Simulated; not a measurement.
# Tl2S4Ag6, PBEsol with spin-orbit coupling: a self-consistent calculation at fixed positions

Program: an electronic-structure code (development build), plane waves with its own PAW datasets. The cell is a known structure type with other elements put in, then strained and with its atoms displaced. It was generated, and needn't be a real material.

## Input

Lengths are in Å, energies in eV and positions fractional. Keys for the starting density, mixing and convergence are left out.

```yaml
crystal:
  lattice:
    - [0.011555, 4.071142, 0.002133]
    - [7.642326, -2.013963, 0.036272]
    - [3.279975, 0.005299, -7.793681]
  atoms:
    - { symbol: Tl, position: [0.084588, 0.286054, 0.96014] }
    - { symbol: Tl, position: [0.925765, 0.761429, 0.031566] }
    - { symbol: S, position: [0.165129, 0.388026, 0.308479] }
    - { symbol: S, position: [0.832823, 0.615804, 0.673685] }
    - { symbol: Ag, position: [0.56242, 0.206119, 0.360688] }
    - { symbol: Ag, position: [0.441256, 0.822309, 0.621313] }
    - { symbol: Ag, position: [0.723919, 0.373704, 0.593727] }
    - { symbol: Ag, position: [0.283864, 0.607305, 0.439383] }
    - { symbol: Ag, position: [0.030012, 0.112348, 0.618295] }
    - { symbol: Ag, position: [0.949995, 0.902086, 0.378388] }
    - { symbol: S, position: [0.474463, 0.019257, 0.767626] }
    - { symbol: S, position: [0.51268, 0.971159, 0.240964] }
kpoints:
  mp_grid: { grid: [5, 3, 3], shift: [0.5, 0.5, 0.0] }
magnetization:
  noncollinear: true
  spin_orbit: true
scf:
  occupations: { method: methfessel_paxton, width: 0.0643 }
hamiltonian:
  pseudopotentials: { kind: paw_fr }
  xc: pbesol
basis:
  ecutwfc: 420
```

## Result

- Free energy: -71347.5540 eV per cell, -5945.6295 eV per atom (its zero depends on the PAW datasets)
- Energy extrapolated to zero smearing: -71347.5540 eV per cell
- Valence electrons: 164
- k-points at the start of the run: 23
- Spin: spinor wavefunctions, with every site's spin moment under 0.01 μB

Electrons near each atom are the smooth valence density's integral over a sphere (radii in Å: Tl 1.40, S 1.32, Ag 1.40). The spheres may overlap, only waves up to 11 Å⁻¹ are summed, and the values aren't ionic charges.

| Atom | Electrons |
|---|---|
| Tl 1 | 11.13 |
| Tl 2 | 11.15 |
| S 3 | 5.44 |
| S 4 | 5.50 |
| Ag 5 | 18.35 |
| Ag 6 | 18.37 |
| Ag 7 | 18.42 |
| Ag 8 | 18.29 |
| Ag 9 | 18.36 |
| Ag 10 | 18.43 |
| S 11 | 5.55 |
| S 12 | 5.56 |

Long-wave Fourier components of the smooth valence density, as its integral over the cell times exp(-iG·r), in electrons:

| h k l | d, Å | Re | Im |
|---|---|---|---|
| 0 0 1 | 7.810 | -62.1 | 1.91 |
| 0 1 0 | 7.064 | 14.8 | -3.24 |
| 0 1 1 | 6.661 | -1.21 | -0.76 |
| 0 1 -1 | 4.457 | -5.33 | 1.94 |
| 0 1 2 | 4.159 | -11.7 | 5.73 |
| 1 0 0 | 3.918 | 7.20 | 1.47 |
| 1 -1 0 | 3.906 | -6.99 | 3.45 |
| 0 0 2 | 3.905 | 19.5 | -2.97 |
| 0 2 1 | 3.813 | -9.09 | 3.40 |
| 1 0 1 | 3.660 | 11.5 | 0.61 |
| 1 -1 -1 | 3.653 | 19.7 | 0.58 |
| 0 2 0 | 3.532 | -18.6 | 8.42 |
| 1 0 -1 | 3.363 | 16.8 | -1.52 |
| 1 -1 1 | 3.353 | 4.70 | -6.87 |

This state isn't known to be the ground state.
